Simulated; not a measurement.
# Rh4Se8, a composed functional: a self-consistent calculation at fixed positions

Program: an electronic-structure code (development build), plane waves with its own PAW datasets. The cell is a known structure type with other elements put in, at an estimated volume. It was generated, and needn't be a real material.

## Input

Lengths are in Å, energies in eV and positions fractional. Keys for the starting density, mixing and convergence are left out.

```yaml
crystal:
  lattice:
    - [5.881008, 0.0, 0.0]
    - [0.0, 5.881008, 0.0]
    - [0.0, 0.0, 5.881008]
  atoms:
    - { symbol: Rh, position: [0.0, 0.0, 0.0] }
    - { symbol: Rh, position: [0.5, 0.0, 0.5] }
    - { symbol: Rh, position: [0.5, 0.5, 0.0] }
    - { symbol: Rh, position: [0.0, 0.5, 0.5] }
    - { symbol: Se, position: [0.381, 0.381, 0.381] }
    - { symbol: Se, position: [0.119, 0.619, 0.881] }
    - { symbol: Se, position: [0.881, 0.119, 0.619] }
    - { symbol: Se, position: [0.619, 0.881, 0.119] }
    - { symbol: Se, position: [0.619, 0.619, 0.619] }
    - { symbol: Se, position: [0.881, 0.381, 0.119] }
    - { symbol: Se, position: [0.119, 0.881, 0.381] }
    - { symbol: Se, position: [0.381, 0.119, 0.881] }
kpoints:
  mp_grid: { grid: [3, 3, 3], shift: [0.5, 0.5, 0.5] }
magnetization:
  spin_polarized: false
scf:
  occupations: { method: fermi_dirac }
  lower_state_search: "off"
hamiltonian:
  pseudopotentials: { kind: paw }
  xc: { exchange: r2scan, correlation: pbe }
basis:
  ecutwfc: 500
```

## Result

- Free energy: -69485.1948 eV per cell, -5790.4329 eV per atom (its zero depends on the PAW datasets)
- Energy extrapolated to zero smearing: -69485.0485 eV per cell
- Valence electrons: 196
- k-points at the start of the run: 4
- Spin: not polarised

Electrons near each atom are the smooth valence density's integral over a sphere (radii in Å: Rh 1.40, Se 1.40). The spheres may overlap, only waves up to 11 Å⁻¹ are summed, and the values aren't ionic charges.

| Atom | Electrons |
|---|---|
| Rh 1 | 16.59 |
| Rh 2 | 16.59 |
| Rh 3 | 16.59 |
| Rh 4 | 16.59 |
| Se 5 | 15.30 |
| Se 6 | 15.30 |
| Se 7 | 15.30 |
| Se 8 | 15.30 |
| Se 9 | 15.30 |
| Se 10 | 15.30 |
| Se 11 | 15.30 |
| Se 12 | 15.30 |

Long-wave Fourier components of the smooth valence density, as its integral over the cell times exp(-iG·r), in electrons:

| h k l | d, Å | Re | Im |
|---|---|---|---|
| 1 1 1 | 3.395 | 10.4 | 0.00 |
| 1 1 -1 | 3.395 | 10.4 | 0.00 |
| 1 -1 1 | 3.395 | 10.4 | 0.00 |
| 1 -1 -1 | 3.395 | 10.4 | 0.00 |
| 0 0 2 | 2.941 | 48.6 | 0.00 |
| 0 2 0 | 2.941 | 48.6 | 0.00 |
| 2 0 0 | 2.941 | 48.6 | 0.00 |
| 0 2 1 | 2.630 | 53.6 | 0.00 |
| 0 2 -1 | 2.630 | -53.6 | 0.00 |
| 1 0 2 | 2.630 | 53.6 | 0.00 |
| 1 0 -2 | 2.630 | -53.6 | 0.00 |
| 2 1 0 | 2.630 | 53.6 | 0.00 |
| 2 -1 0 | 2.630 | -53.6 | 0.00 |
| 1 2 1 | 2.401 | -36.7 | 0.00 |

This state isn't known to be the ground state.
